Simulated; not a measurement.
# Ta2O5, r2SCAN with spin-orbit coupling: a self-consistent calculation at fixed positions

Program: an electronic-structure code (development build), plane waves with its own PAW datasets. The cell is strained, with displaced atoms. It was generated, and needn't be a real material.

## Input

Lengths are in Å, energies in eV and positions fractional. Keys for the starting density, mixing and convergence are left out.

```yaml
crystal:
  lattice:
    - [2.5449325, 2.46135376, -0.01066967]
    - [2.5150362, -2.42811034, 0.04116138]
    - [1.73795925, 0.07296444, -5.66180676]
  atoms:
    - { symbol: Ta, position: [0.21470093, 0.20760763, 0.7364792] }
    - { symbol: Ta, position: [0.78371334, 0.78594674, 0.27478069] }
    - { symbol: O, position: [0.3472063, 0.02578142, 0.06048573] }
    - { symbol: O, position: [0.97711624, 0.65475505, 0.93414755] }
    - { symbol: O, position: [0.76870378, 0.41851992, 0.66736299] }
    - { symbol: O, position: [0.58261447, 0.24379793, 0.33118401] }
    - { symbol: O, position: [0.19712613, 0.79840099, 0.50592768] }
kpoints:
  mp_grid: { grid: [5, 5, 3], shift: [0.5, 0.0, 0.5] }
magnetization:
  noncollinear: true
  spin_orbit: true
scf:
  occupations: { method: fermi_dirac }
hamiltonian:
  pseudopotentials: { kind: paw_fr }
  xc: r2scan
basis:
  ecutwfc: 500
```

## Result

- Free energy: -22685.8958 eV per cell, -3240.8423 eV per atom (its zero depends on the PAW datasets)
- Energy extrapolated to zero smearing: -22685.8947 eV per cell
- Valence electrons: 56
- k-points at the start of the run: 38
- Spin: spinor wavefunctions, with every site's spin moment under 0.01 μB

Electrons near each atom are the smooth valence density's integral over a sphere (radii in Å: Ta 1.40, O 0.95). The spheres may overlap, only waves up to 11 Å⁻¹ are summed, and the values aren't ionic charges.

| Atom | Electrons |
|---|---|
| Ta 1 | 11.66 |
| Ta 2 | 11.66 |
| O 3 | 5.76 |
| O 4 | 5.78 |
| O 5 | 5.93 |
| O 6 | 5.97 |
| O 7 | 5.83 |

Long-wave Fourier components of the smooth valence density, as its integral over the cell times exp(-iG·r), in electrons:

| h k l | d, Å | Re | Im |
|---|---|---|---|
| 0 0 1 | 5.671 | -3.10 | 0.46 |
| 1 0 0 | 3.452 | 3.09 | -0.64 |
| 0 1 0 | 3.431 | 3.00 | 0.68 |
| 1 0 1 | 3.287 | 11.6 | 4.63 |
| 0 1 1 | 3.217 | 11.1 | -4.82 |
| 0 0 2 | 2.836 | -5.60 | 0.68 |
| 0 1 -1 | 2.718 | -5.48 | 6.90 |
| 1 0 -1 | 2.697 | -6.37 | -8.55 |
| 1 1 1 | 2.503 | -1.06 | -0.20 |
| 1 0 2 | 2.474 | -1.95 | -7.51 |
| 1 -1 0 | 2.444 | -0.92 | -15.9 |
| 1 1 0 | 2.423 | -6.76 | -0.19 |
| 0 1 2 | 2.421 | -1.49 | 7.44 |
| 1 -1 1 | 2.262 | 1.26 | -1.26 |

This state isn't known to be the ground state.
